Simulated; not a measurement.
# Si2Te4, PBE: a self-consistent calculation at fixed positions

Program: an electronic-structure code (development build), plane waves with its own PAW datasets. The cell is strained, with displaced atoms. It was generated, and needn't be a real material.

## Input

Lengths are in Å, energies in eV and positions fractional. Keys for the starting density, mixing and convergence are left out.

```yaml
crystal:
  lattice:
    - [6.270247, 3.519454, 0.085181]
    - [-2.212703, 3.731839, -0.089209]
    - [0.1367, -0.082569, 6.99364]
  atoms:
    - { symbol: Si, position: [0.977607, 0.976044, 0.969043] }
    - { symbol: Si, position: [0.464075, 0.511968, 0.992407] }
    - { symbol: Te, position: [0.142196, 0.477828, 0.293969] }
    - { symbol: Te, position: [0.685199, 0.949723, 0.224106] }
    - { symbol: Te, position: [0.332796, 0.026088, 0.7785] }
    - { symbol: Te, position: [0.850058, 0.459967, 0.764144] }
kpoints:
  mp_grid: { grid: [3, 4, 3], shift: [0.5, 0.5, 0.0] }
magnetization:
  spin_polarized: false
scf:
  occupations: { method: fermi_dirac, width: 0.0151 }
  lower_state_search: "off"
hamiltonian:
  pseudopotentials: { kind: paw }
  xc: pbe
basis:
  ecutwfc: 420
```

## Result

- Free energy: -29189.1844 eV per cell, -4864.8641 eV per atom (its zero depends on the PAW datasets)
- Energy extrapolated to zero smearing: -29189.1841 eV per cell
- Valence electrons: 72
- k-points at the start of the run: 18
- Spin: not polarised

Electrons near each atom are the smooth valence density's integral over a sphere (radii in Å: Si 1.40, Te 1.40). The spheres may overlap, only waves up to 11 Å⁻¹ are summed, and the values aren't ionic charges.

| Atom | Electrons |
|---|---|
| Si 1 | 2.90 |
| Si 2 | 2.80 |
| Te 3 | 13.87 |
| Te 4 | 13.95 |
| Te 5 | 13.98 |
| Te 6 | 13.99 |

Long-wave Fourier components of the smooth valence density, as its integral over the cell times exp(-iG·r), in electrons:

| h k l | d, Å | Re | Im |
|---|---|---|---|
| 1 0 0 | 7.187 | 4.69 | 0.88 |
| 0 0 1 | 6.988 | 8.29 | 1.05 |
| 1 0 1 | 5.067 | -0.96 | 2.27 |
| 1 0 -1 | 4.956 | -6.01 | 4.52 |
| 0 1 0 | 4.335 | -0.32 | -2.44 |
| 0 1 -1 | 3.752 | -0.74 | 0.32 |
| 1 -1 0 | 3.750 | -15.8 | 3.51 |
| 1 1 0 | 3.675 | -23.1 | -2.31 |
| 0 1 1 | 3.619 | 11.8 | 1.17 |
| 2 0 0 | 3.594 | -15.7 | 2.24 |
| 0 0 2 | 3.494 | -36.4 | 8.35 |
| 1 -1 1 | 3.370 | 36.9 | -7.77 |
| 1 1 -1 | 3.283 | -29.2 | -6.30 |
| 1 -1 -1 | 3.243 | -31.3 | 2.45 |

This state isn't known to be the ground state.
